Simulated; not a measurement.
# O2ErRb, PBE: a self-consistent calculation at fixed positions

Program: an electronic-structure code (development build), plane waves with its own PAW datasets. The cell is a slab in vacuum. It was generated, and needn't be a real material.

## Input

Lengths are in Å, energies in eV and positions fractional. Keys for the starting density, mixing and convergence are left out.

```yaml
crystal:
  lattice:
    - [3.420384, 0.0, 0.0]
    - [1.708913, -2.970529, 0.0]
    - [0.0, 0.0, 15.112551]
  atoms:
    - { symbol: O, position: [0.081793, 0.04012, 0.363727] }
    - { symbol: O, position: [0.457995, 0.333137, 0.203274] }
    - { symbol: Er, position: [0.772304, 0.733584, 0.282408] }
    - { symbol: Rb, position: [0.992909, 0.945218, 0.074884] }
kpoints:
  mp_grid: { grid: [6, 6, 1], shift: [0.0, 0.5, 0.0] }
magnetization:
  spin_polarized: false
scf:
  occupations: { method: fermi_dirac }
  lower_state_search: "off"
hamiltonian:
  pseudopotentials: { kind: paw }
  xc: pbe
basis:
  ecutwfc: 420
```

## Result

- Free energy: -16490.6242 eV per cell, -4122.6560 eV per atom (its zero depends on the PAW datasets)
- Energy extrapolated to zero smearing: -16490.3603 eV per cell
- Valence electrons: 43
- k-points at the start of the run: 18
- Spin: not polarised

Electrons near each atom are the smooth valence density's integral over a sphere (radii in Å: O 0.95, Er 1.40, Rb 1.40). The spheres may overlap, only waves up to 11 Å⁻¹ are summed, and the values aren't ionic charges.

| Atom | Electrons |
|---|---|
| O 1 | 5.52 |
| O 2 | 5.67 |
| Er 3 | 20.14 |
| Rb 4 | 7.55 |

Long-wave Fourier components of the smooth valence density, as the integral over the cell of the density times exp(-iG·r), in electrons:

| h k l | d, Å | Re | Im |
|---|---|---|---|
| 0 0 1 | 15.113 | 1.00 | -35.2 |
| 0 0 2 | 7.556 | -19.7 | 4.30 |
| 0 0 3 | 5.037 | 11.8 | 9.18 |
| 0 0 4 | 3.778 | 6.83 | -13.6 |
| 0 0 5 | 3.022 | -8.93 | -7.05 |
| 0 1 0 | 2.970 | 4.46 | 10.6 |
| 1 0 0 | 2.965 | 5.61 | 11.0 |
| 1 1 0 | 2.964 | -6.16 | 3.38 |
| 0 1 1 | 2.915 | 10.1 | -3.42 |
| 0 1 -1 | 2.915 | -9.67 | -0.69 |
| 1 0 1 | 2.909 | 10.5 | -4.12 |
| 1 0 -1 | 2.909 | -11.7 | 0.91 |
| 1 1 1 | 2.908 | 7.44 | 13.2 |
| 1 1 -1 | 2.908 | 1.40 | -4.22 |

This state isn't known to be the ground state. Spin polarisation was switched off, and a magnetic state may lie much lower.
